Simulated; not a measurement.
# Br6Ti2Cs2, r2SCAN: a self-consistent calculation at fixed positions

Program: an electronic-structure code (development build), plane waves with its own PAW datasets. The cell is strained, with displaced atoms. It was generated, and needn't be a real material.

## Input

Lengths are in Å, energies in eV and positions fractional. Keys for the starting density, mixing and convergence are left out.

```yaml
crystal:
  lattice:
    - [4.041162, 6.554455, -0.238908]
    - [-3.719315, 6.368636, -0.259024]
    - [0.016703, -0.238704, 6.283849]
  atoms:
    - { symbol: Br, position: [0.144308, 0.174887, 0.2004] }
    - { symbol: Br, position: [0.835866, 0.347962, 0.819598] }
    - { symbol: Br, position: [0.668721, 0.168076, 0.259039] }
    - { symbol: Br, position: [0.833748, 0.878961, 0.733709] }
    - { symbol: Br, position: [0.160871, 0.696297, 0.245692] }
    - { symbol: Br, position: [0.322305, 0.85163, 0.755793] }
    - { symbol: Ti, position: [0.98822, 0.011094, 0.979551] }
    - { symbol: Ti, position: [0.004321, 0.989005, 0.548327] }
    - { symbol: Cs, position: [0.332415, 0.362217, 0.736613] }
    - { symbol: Cs, position: [0.629647, 0.666773, 0.244219] }
kpoints:
  mp_grid: { grid: [3, 3, 3], shift: [0.5, 0.0, 0.5] }
magnetization:
  spin_polarized: false
scf:
  occupations: { method: fermi_dirac, width: 0.0136 }
  lower_state_search: "off"
hamiltonian:
  pseudopotentials: { kind: paw }
  xc: r2scan
basis:
  ecutwfc: 500
```

## Result

- Free energy: -33151.7614 eV per cell, -3315.1761 eV per atom (its zero depends on the PAW datasets)
- Energy extrapolated to zero smearing: -33151.7606 eV per cell
- Valence electrons: 84
- k-points at the start of the run: 14
- Spin: not polarised

Electrons near each atom are the smooth valence density's integral over a sphere (radii in Å: Br 1.40, Ti 1.40, Cs 1.40). The spheres may overlap, only waves up to 11 Å⁻¹ are summed, and the values aren't ionic charges.

| Atom | Electrons |
|---|---|
| Br 1 | 6.21 |
| Br 2 | 6.21 |
| Br 3 | 6.13 |
| Br 4 | 6.41 |
| Br 5 | 6.17 |
| Br 6 | 6.21 |
| Ti 7 | 11.16 |
| Ti 8 | 11.03 |
| Cs 9 | 6.68 |
| Cs 10 | 6.69 |

Long-wave Fourier components of the smooth valence density, as the integral over the cell of the density times exp(-iG·r), in electrons:

| h k l | d, Å | Re | Im |
|---|---|---|---|
| 1 0 0 | 6.792 | 20.3 | -0.14 |
| 0 1 0 | 6.503 | 21.1 | -0.20 |
| 1 1 0 | 6.442 | 24.6 | -0.27 |
| 0 0 1 | 6.270 | 3.78 | 4.07 |
| 1 0 -1 | 4.686 | 0.81 | -3.54 |
| 1 1 -1 | 4.676 | 3.65 | -8.22 |
| 0 1 -1 | 4.620 | -1.55 | -7.87 |
| 1 0 1 | 4.532 | 3.76 | 5.68 |
| 0 1 1 | 4.415 | 0.73 | 0.62 |
| 1 1 1 | 4.330 | -1.82 | -1.65 |
| 1 -1 0 | 3.877 | 17.5 | 2.21 |
| 2 1 0 | 3.837 | 17.4 | 1.42 |
| 1 2 0 | 3.681 | 17.7 | 3.28 |
| 2 0 0 | 3.396 | 4.02 | -0.41 |

This state isn't known to be the ground state.
